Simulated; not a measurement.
# LaCs2F6, PBE: a self-consistent calculation at fixed positions

Program: an electronic-structure code (development build), plane waves with its own PAW datasets. The cell is a known structure type with other elements put in, then strained and with its atoms displaced. It was generated, and needn't be a real material.

## Input

Lengths are in Å, energies in eV and positions fractional. Keys for the starting density, mixing and convergence are left out.

```yaml
crystal:
  lattice:
    - [3.319371, 5.682511, -0.029458]
    - [-3.281329, 5.660547, -0.029974]
    - [0.000404, -0.026849, 5.195544]
  atoms:
    - { symbol: La, position: [0.003537, 0.986533, 0.994856] }
    - { symbol: Cs, position: [0.312029, 0.34555, 0.679792] }
    - { symbol: Cs, position: [0.670354, 0.653875, 0.308963] }
    - { symbol: F, position: [0.146361, 0.670666, 0.183647] }
    - { symbol: F, position: [0.154904, 0.164766, 0.195614] }
    - { symbol: F, position: [0.659807, 0.162881, 0.213094] }
    - { symbol: F, position: [0.845698, 0.320004, 0.797675] }
    - { symbol: F, position: [0.315579, 0.845458, 0.816095] }
    - { symbol: F, position: [0.844875, 0.830114, 0.801803] }
kpoints:
  mp_grid: { grid: [3, 3, 4], shift: [0.0, 0.0, 0.5] }
magnetization:
  spin_polarized: false
scf:
  occupations: { method: fermi_dirac, width: 0.0406 }
  lower_state_search: "off"
hamiltonian:
  pseudopotentials: { kind: paw }
  xc: pbe
basis:
  ecutwfc: 420
```

## Result

- Free energy: -22450.3398 eV per cell, -2494.4822 eV per atom (its zero depends on the PAW datasets)
- Energy extrapolated to zero smearing: -22450.3044 eV per cell
- Valence electrons: 71
- k-points at the start of the run: 18
- Spin: not polarised

Electrons near each atom are the smooth valence density's integral over a sphere (radii in Å: La 1.40, Cs 1.40, F 0.96). The spheres may overlap, only waves up to 11 Å⁻¹ are summed, and the values aren't ionic charges.

| Atom | Electrons |
|---|---|
| La 1 | 8.92 |
| Cs 2 | 6.69 |
| Cs 3 | 6.68 |
| F 4 | 6.72 |
| F 5 | 6.68 |
| F 6 | 6.65 |
| F 7 | 6.68 |
| F 8 | 6.74 |
| F 9 | 6.71 |

Long-wave Fourier components of the smooth valence density, as its integral over the cell times exp(-iG·r), in electrons:

| h k l | d, Å | Re | Im |
|---|---|---|---|
| 1 0 0 | 5.722 | 11.4 | -0.72 |
| 0 1 0 | 5.688 | 8.46 | 0.30 |
| 1 1 0 | 5.671 | 8.23 | 0.70 |
| 0 0 1 | 5.195 | 15.8 | -0.04 |
| 1 0 -1 | 3.856 | 11.6 | -2.99 |
| 1 1 -1 | 3.851 | 6.81 | -0.70 |
| 0 1 -1 | 3.846 | 12.7 | 1.72 |
| 1 0 1 | 3.837 | 8.96 | 0.13 |
| 0 1 1 | 3.826 | 6.98 | 2.38 |
| 1 1 1 | 3.811 | 12.4 | 0.63 |
| 1 -1 0 | 3.300 | 0.39 | -1.43 |
| 2 1 0 | 3.290 | 0.31 | 0.22 |
| 1 2 0 | 3.271 | 0.24 | 0.04 |
| 2 0 0 | 2.861 | -12.8 | -1.65 |

This state isn't known to be the ground state.
